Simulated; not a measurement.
# CdN2Br2, PBE: a self-consistent calculation at fixed positions

Program: an electronic-structure code (development build), plane waves with its own PAW datasets. The cell matches entry 9008056 of the Crystallography Open Database, at 1.010 times its volume per atom.

## Input

Lengths are in Å, energies in eV and positions fractional. Keys for the starting density, mixing and convergence are left out.

```yaml
crystal:
  lattice:
    - [-4.143229, 0.0, 0.0]
    - [0.0, -4.288693, 4.288693]
    - [0.0, 4.288693, 4.288693]
  atoms:
    - { symbol: Cd, position: [0.0, 0.0, 0.0] }
    - { symbol: "N", position: [0.0, 0.75, 0.25] }
    - { symbol: "N", position: [0.0, 0.25, 0.75] }
    - { symbol: Br, position: [0.5, 0.233, 0.233] }
    - { symbol: Br, position: [0.5, 0.767, 0.767] }
kpoints:
  mp_grid: { grid: [4, 3, 3], shift: [0.5, 0.5, 0.5] }
magnetization:
  spin_polarized: false
scf:
  occupations: { method: methfessel_paxton, width: 0.0115 }
  lower_state_search: "off"
hamiltonian:
  pseudopotentials: { kind: paw }
  xc: pbe
basis:
  ecutwfc: 420
```

## Result

- Free energy: -14577.2706 eV per cell, -2915.4541 eV per atom (its zero depends on the PAW datasets)
- Energy extrapolated to zero smearing: -14577.2702 eV per cell
- Valence electrons: 44
- k-points at the start of the run: 8
- Spin: not polarised

Electrons near each atom are the smooth valence density's integral over a sphere (radii in Å: Cd 1.40, N 1.02, Br 1.40). The spheres may overlap, only waves up to 11 Å⁻¹ are summed, and the values aren't ionic charges.

| Atom | Electrons |
|---|---|
| Cd 1 | 18.75 |
| N 2 | 4.16 |
| N 3 | 4.16 |
| Br 4 | 5.86 |
| Br 5 | 5.86 |

Long-wave Fourier components of the smooth valence density, as its integral over the cell times exp(-iG·r), in electrons:

| h k l | d, Å | Re | Im |
|---|---|---|---|
| 0 0 1 | 6.065 | 18.9 | 0.00 |
| 0 1 0 | 6.065 | 18.9 | 0.00 |
| 0 1 1 | 4.289 | 15.3 | 0.00 |
| 0 1 -1 | 4.289 | 16.9 | 0.00 |
| 1 0 0 | 4.143 | 15.0 | 0.00 |
| 1 0 1 | 3.421 | 13.7 | 0.00 |
| 1 0 -1 | 3.421 | 13.7 | 0.00 |
| 1 1 0 | 3.421 | 13.7 | 0.00 |
| 1 -1 0 | 3.421 | 13.7 | 0.00 |
| 0 0 2 | 3.033 | 1.60 | 0.00 |
| 0 2 0 | 3.033 | 1.60 | 0.00 |
| 1 1 1 | 2.980 | 25.1 | 0.00 |
| 1 -1 -1 | 2.980 | 25.1 | 0.00 |
| 1 1 -1 | 2.980 | 1.55 | 0.00 |

This state isn't known to be the ground state.
